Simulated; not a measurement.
# Br4PdS2, a composed functional: a self-consistent calculation at fixed positions

Program: an electronic-structure code (development build), plane waves with its own PAW datasets. The cell is a known structure type with other elements put in, at an estimated volume. It was generated, and needn't be a real material.

## Input

Lengths are in Å, energies in eV and positions fractional. Keys for the starting density, mixing and convergence are left out.

```yaml
crystal:
  lattice:
    - [6.94833891, 0.0, 0.0]
    - [0.0, 6.94833891, 0.0]
    - [0.0, 0.0, 4.04108405]
  atoms:
    - { symbol: Br, position: [0.23323, 0.23323, 0.0] }
    - { symbol: Br, position: [0.76677, 0.23323, 0.0] }
    - { symbol: Br, position: [0.76677, 0.76677, 0.0] }
    - { symbol: Br, position: [0.23323, 0.76677, 0.0] }
    - { symbol: Pd, position: [0.0, 0.0, 0.0] }
    - { symbol: S, position: [0.5, 0.0, 0.5] }
    - { symbol: S, position: [0.0, 0.5, 0.5] }
kpoints:
  mp_grid: { grid: [3, 3, 5], shift: [0.5, 0.5, 0.0] }
magnetization:
  spin_polarized: false
scf:
  occupations: { method: fermi_dirac }
  lower_state_search: "off"
hamiltonian:
  pseudopotentials: { kind: paw }
  xc: { exchange: r2scan, correlation: pbe }
basis:
  ecutwfc: 500
```

## Result

- Free energy: -19962.0401 eV per cell, -2851.7200 eV per atom (its zero depends on the PAW datasets)
- Energy extrapolated to zero smearing: -19961.9179 eV per cell
- Valence electrons: 58
- k-points at the start of the run: 9
- Spin: not polarised

Electrons near each atom are the smooth valence density's integral over a sphere (radii in Å: Br 1.40, Pd 1.40, S 1.32). The spheres may overlap, only waves up to 11 Å⁻¹ are summed, and the values aren't ionic charges.

| Atom | Electrons |
|---|---|
| Br 1 | 6.08 |
| Br 2 | 6.08 |
| Br 3 | 6.08 |
| Br 4 | 6.08 |
| Pd 5 | 17.72 |
| S 6 | 4.78 |
| S 7 | 4.78 |

Long-wave Fourier components of the smooth valence density, as its integral over the cell times exp(-iG·r), in electrons:

| h k l | d, Å | Re | Im |
|---|---|---|---|
| 0 1 0 | 6.948 | 18.9 | 0.00 |
| 1 0 0 | 6.948 | 18.9 | 0.00 |
| 1 1 0 | 4.913 | 6.49 | 0.00 |
| 1 -1 0 | 4.913 | 6.49 | 0.00 |
| 0 0 1 | 4.041 | 23.2 | 0.00 |
| 0 1 1 | 3.493 | 14.4 | 0.00 |
| 0 1 -1 | 3.493 | 14.4 | 0.00 |
| 1 0 1 | 3.493 | 14.4 | 0.00 |
| 1 0 -1 | 3.493 | 14.4 | 0.00 |
| 0 2 0 | 3.474 | 5.12 | 0.00 |
| 2 0 0 | 3.474 | 5.12 | 0.00 |
| 1 1 1 | 3.121 | 17.3 | 0.00 |
| 1 1 -1 | 3.121 | 17.3 | 0.00 |
| 1 -1 1 | 3.121 | 17.3 | 0.00 |

This state isn't known to be the ground state.
